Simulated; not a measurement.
# TiO2Cl2, PBEsol: a self-consistent calculation at fixed positions

Program: an electronic-structure code (development build), plane waves with its own PAW datasets. The cell is a known structure type with other elements put in, at an estimated volume. It was generated, and needn't be a real material.

## Input

Lengths are in Å, energies in eV and positions fractional. Keys for the starting density, mixing and convergence are left out.

```yaml
crystal:
  lattice:
    - [3.88516622, 3.93778439, 0.0]
    - [3.88516622, -3.93778439, 0.0]
    - [0.0, 0.0, -3.76191849]
  atoms:
    - { symbol: Ti, position: [0.0, 0.0, 0.0] }
    - { symbol: O, position: [0.25, 0.75, 0.0] }
    - { symbol: O, position: [0.75, 0.25, 0.0] }
    - { symbol: Cl, position: [0.226, 0.226, 0.5] }
    - { symbol: Cl, position: [0.774, 0.774, 0.5] }
kpoints:
  mp_grid: { grid: [3, 3, 5], shift: [0.5, 0.5, 0.5] }
magnetization:
  spin_polarized: false
scf:
  occupations: { method: fermi_dirac }
  lower_state_search: "off"
hamiltonian:
  pseudopotentials: { kind: paw }
  xc: pbesol
basis:
  ecutwfc: 420
```

## Result

- Free energy: -5715.3426 eV per cell, -1143.0685 eV per atom (its zero depends on the PAW datasets)
- Energy extrapolated to zero smearing: -5715.1712 eV per cell
- Valence electrons: 38
- k-points at the start of the run: 12
- Spin: not polarised

Electrons near each atom are the smooth valence density's integral over a sphere (radii in Å: Ti 1.40, O 0.95, Cl 1.28). The spheres may overlap, only waves up to 11 Å⁻¹ are summed, and the values aren't ionic charges.

| Atom | Electrons |
|---|---|
| Ti 1 | 10.91 |
| O 2 | 5.30 |
| O 3 | 5.30 |
| Cl 4 | 6.06 |
| Cl 5 | 6.06 |

Long-wave Fourier components of the smooth valence density, as its integral over the cell times exp(-iG·r), in electrons:

| h k l | d, Å | Re | Im |
|---|---|---|---|
| 0 1 0 | 5.531 | 11.5 | 0.00 |
| 1 0 0 | 5.531 | 11.5 | 0.00 |
| 1 -1 0 | 3.938 | 7.53 | 0.00 |
| 1 1 0 | 3.885 | 9.75 | 0.00 |
| 0 0 1 | 3.762 | 9.17 | 0.00 |
| 0 1 1 | 3.111 | 6.18 | 0.00 |
| 0 1 -1 | 3.111 | 6.18 | 0.00 |
| 1 0 1 | 3.111 | 6.18 | 0.00 |
| 1 0 -1 | 3.111 | 6.18 | 0.00 |
| 0 2 0 | 2.766 | -7.19 | 0.00 |
| 2 0 0 | 2.766 | -7.19 | 0.00 |
| 1 -1 1 | 2.720 | -7.39 | 0.00 |
| 1 -1 -1 | 2.720 | -7.39 | 0.00 |
| 1 1 1 | 2.703 | 20.2 | 0.00 |

This state isn't known to be the ground state.
